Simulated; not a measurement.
# Mg2Cu2Ga, r2SCAN: a self-consistent calculation at fixed positions

Program: an electronic-structure code (development build), plane waves with its own PAW datasets. The cell is a known structure type with other elements put in, at an estimated volume. It was generated, and needn't be a real material.

## Input

Lengths are in Å, energies in eV and positions fractional. Keys for the starting density, mixing and convergence are left out.

```yaml
crystal:
  lattice:
    - [0.0, 3.89641, 0.0]
    - [3.89641, 0.0, 0.0]
    - [1.948205, 1.948205, -4.78656]
  atoms:
    - { symbol: Mg, position: [0.388, 0.388, 0.224] }
    - { symbol: Mg, position: [0.612, 0.612, 0.776] }
    - { symbol: Cu, position: [0.75, 0.25, 0.5] }
    - { symbol: Cu, position: [0.25, 0.75, 0.5] }
    - { symbol: Ga, position: [0.0, 0.0, 0.0] }
kpoints:
  mp_grid: { grid: [5, 5, 4], shift: [0.5, 0.5, 0.5] }
magnetization:
  spin_polarized: false
scf:
  occupations: { method: fermi_dirac, width: 0.0153 }
  lower_state_search: "off"
hamiltonian:
  pseudopotentials: { kind: paw }
  xc: r2scan
basis:
  ecutwfc: 500
```

## Result

- Free energy: -20901.8642 eV per cell, -4180.3728 eV per atom (its zero depends on the PAW datasets)
- Energy extrapolated to zero smearing: -20901.8629 eV per cell
- Valence electrons: 71
- k-points at the start of the run: 30
- Spin: not polarised

Electrons near each atom are the smooth valence density's integral over a sphere (radii in Å: Mg 1.40, Cu 1.40, Ga 1.40). The spheres may overlap, only waves up to 11 Å⁻¹ are summed, and the values aren't ionic charges.

| Atom | Electrons |
|---|---|
| Mg 1 | 9.50 |
| Mg 2 | 9.50 |
| Cu 3 | 18.74 |
| Cu 4 | 18.74 |
| Ga 5 | 11.94 |

Long-wave Fourier components of the smooth valence density, as its integral over the cell times exp(-iG·r), in electrons:

| h k l | d, Å | Re | Im |
|---|---|---|---|
| 0 0 1 | 4.787 | -20.2 | 0.00 |
| 0 1 0 | 3.609 | -1.72 | 0.00 |
| 0 1 1 | 3.609 | -1.72 | 0.00 |
| 1 0 0 | 3.609 | -1.72 | 0.00 |
| 1 0 1 | 3.609 | -1.72 | 0.00 |
| 1 1 1 | 2.755 | -5.77 | 0.00 |
| 1 -1 0 | 2.755 | -5.76 | 0.00 |
| 0 1 2 | 2.469 | 14.7 | 0.00 |
| 0 1 -1 | 2.469 | 14.7 | 0.00 |
| 1 0 2 | 2.469 | 14.7 | 0.00 |
| 1 0 -1 | 2.469 | 14.7 | 0.00 |
| 0 0 2 | 2.393 | 21.7 | 0.00 |
| 1 1 0 | 2.388 | 35.6 | 0.00 |
| 1 1 2 | 2.388 | 35.6 | 0.00 |

This state isn't known to be the ground state.
